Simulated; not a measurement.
# Li2Br4Ho2, PBE: a self-consistent calculation at fixed positions

Program: an electronic-structure code (development build), plane waves with its own PAW datasets. The cell is a known structure type with other elements put in, at an estimated volume. It was generated, and needn't be a real material.

## Input

Lengths are in Å, energies in eV and positions fractional. Keys for the starting density, mixing and convergence are left out.

```yaml
crystal:
  lattice:
    - [0.0, 4.18540536, 0.0]
    - [7.25060998, -2.09270217, 0.0]
    - [0.0, 0.0, -7.34076341]
  atoms:
    - { symbol: Li, position: [0.1029, 0.2058, 0.25] }
    - { symbol: Li, position: [0.8971, 0.7942, 0.75] }
    - { symbol: Br, position: [0.0, 0.0, 0.0] }
    - { symbol: Br, position: [0.0, 0.0, 0.5] }
    - { symbol: Br, position: [0.3038, 0.6076, 0.75] }
    - { symbol: Br, position: [0.6962, 0.3924, 0.25] }
    - { symbol: Ho, position: [0.6271, 0.2542, 0.75], spin: 4.0 }
    - { symbol: Ho, position: [0.3729, 0.7458, 0.25], spin: 4.0 }
kpoints:
  mp_grid: { grid: [5, 3, 3], shift: [0.0, 0.5, 0.5] }
magnetization:
  spin_polarized: true
scf:
  occupations: { method: fermi_dirac }
hamiltonian:
  pseudopotentials: { kind: paw }
  xc: pbe
basis:
  ecutwfc: 420
```

## Result

- Free energy: -34189.5922 eV per cell, -4273.6990 eV per atom (its zero depends on the PAW datasets)
- Energy extrapolated to zero smearing: -34189.4862 eV per cell
- Valence electrons: 76
- k-points at the start of the run: 23 (the crystal's symmetry wasn't imposed)
- Spin: collinear
- Total spin moment of the cell: about 6.8 μB

Electrons near each atom are the smooth valence density's integral over a sphere (radii in Å: Li 1.40, Br 1.40, Ho 1.40). The spheres may overlap, only waves up to 11 Å⁻¹ are summed, and the values aren't ionic charges. The spin moments are the program's own, from other spheres that don't overlap.

| Atom | Electrons | Spin moment, μB |
|---|---|---|
| Li 1 | 3.00 | 0.00 |
| Li 2 | 3.00 | 0.00 |
| Br 3 | 6.14 | 0.00 |
| Br 4 | 6.14 | 0.00 |
| Br 5 | 6.09 | 0.01 |
| Br 6 | 6.09 | 0.01 |
| Ho 7 | 18.84 | 3.20 |
| Ho 8 | 18.84 | 3.20 |

Long-wave Fourier components of the smooth valence density, as its integral over the cell times exp(-iG·r), in electrons:

| h k l | d, Å | Re | Im |
|---|---|---|---|
| 0 1 0 | 7.251 | 3.07 | 0.00 |
| 0 1 1 | 5.159 | 24.0 | 0.00 |
| 0 1 -1 | 5.159 | -24.0 | 0.00 |
| 1 0 0 | 4.021 | -13.0 | 0.00 |
| 1 -1 0 | 4.021 | -13.0 | 0.00 |
| 0 0 2 | 3.670 | -34.8 | 0.00 |
| 0 2 0 | 3.625 | -24.6 | 0.00 |
| 1 0 1 | 3.527 | -16.7 | 0.00 |
| 1 0 -1 | 3.527 | 16.7 | 0.00 |
| 1 -1 1 | 3.527 | 16.7 | 0.00 |
| 1 -1 -1 | 3.527 | -16.7 | 0.00 |
| 0 1 2 | 3.275 | 11.5 | 0.00 |
| 0 1 -2 | 3.275 | 11.5 | 0.00 |
| 0 2 1 | 3.251 | 2.89 | 0.00 |

This state isn't known to be the ground state. An open f shell has many self-consistent states, and a run often ends in a higher one.
